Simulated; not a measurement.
# Pb4P4, a composed functional: a self-consistent calculation at fixed positions

Program: an electronic-structure code (development build), plane waves with its own PAW datasets. The cell is a known structure type with other elements put in, then strained and with its atoms displaced. It was generated, and needn't be a real material.

## Input

Lengths are in Å, energies in eV and positions fractional. Keys for the starting density, mixing and convergence are left out.

```yaml
crystal:
  lattice:
    - [2.095513, 3.641582, -0.006989]
    - [-2.086485, 3.63637, -0.006129]
    - [-0.002911, -0.025618, 14.223324]
  atoms:
    - { symbol: Pb, position: [0.299961, 0.297036, 0.074067] }
    - { symbol: Pb, position: [0.734559, 0.685028, 0.619091] }
    - { symbol: Pb, position: [0.370187, 0.281525, 0.395561] }
    - { symbol: Pb, position: [0.65233, 0.764042, 0.88106] }
    - { symbol: P, position: [0.14262, 0.906025, 0.979753] }
    - { symbol: P, position: [0.067031, 0.918283, 0.457153] }
    - { symbol: P, position: [0.589547, 0.635575, 0.257576] }
    - { symbol: P, position: [0.252012, 0.38258, 0.739073] }
kpoints:
  mp_grid: { grid: [5, 5, 2], shift: [0.5, 0.5, 0.5] }
magnetization:
  spin_polarized: false
scf:
  occupations: { method: fermi_dirac }
  lower_state_search: "off"
hamiltonian:
  pseudopotentials: { kind: paw }
  xc: { exchange: { rpw86: 0.73, slater: 0.27 }, correlation: pbe }
basis:
  ecutwfc: 420
```

## Result

- Free energy: -50444.8645 eV per cell, -6305.6081 eV per atom (its zero depends on the PAW datasets)
- Energy extrapolated to zero smearing: -50444.7751 eV per cell
- Valence electrons: 76
- k-points at the start of the run: 25
- Spin: not polarised

Electrons near each atom are the smooth valence density's integral over a sphere (radii in Å: Pb 1.40, P 1.39). The spheres may overlap, only waves up to 11 Å⁻¹ are summed, and the values aren't ionic charges.

| Atom | Electrons |
|---|---|
| Pb 1 | 12.04 |
| Pb 2 | 11.94 |
| Pb 3 | 12.12 |
| Pb 4 | 12.09 |
| P 5 | 4.74 |
| P 6 | 4.47 |
| P 7 | 3.95 |
| P 8 | 4.24 |

Long-wave Fourier components of the smooth valence density, as its integral over the cell times exp(-iG·r), in electrons:

| h k l | d, Å | Re | Im |
|---|---|---|---|
| 0 0 1 | 14.223 | 0.95 | 3.39 |
| 0 0 2 | 7.112 | 11.4 | 5.00 |
| 0 0 3 | 4.741 | 7.84 | -4.72 |
| 1 1 0 | 3.639 | -24.1 | 2.48 |
| 1 0 0 | 3.630 | -13.0 | -3.07 |
| 0 1 0 | 3.622 | -6.15 | 2.61 |
| 0 0 4 | 3.556 | -19.3 | -0.51 |
| 1 1 -1 | 3.529 | -10.6 | 4.05 |
| 1 1 1 | 3.522 | 6.25 | -8.48 |
| 1 0 -1 | 3.519 | 13.3 | -6.76 |
| 1 0 1 | 3.515 | -15.7 | -1.89 |
| 0 1 -1 | 3.511 | 18.9 | 0.23 |
| 0 1 1 | 3.509 | -14.3 | -0.13 |
| 1 1 -2 | 3.244 | 0.65 | 1.18 |

This state isn't known to be the ground state.
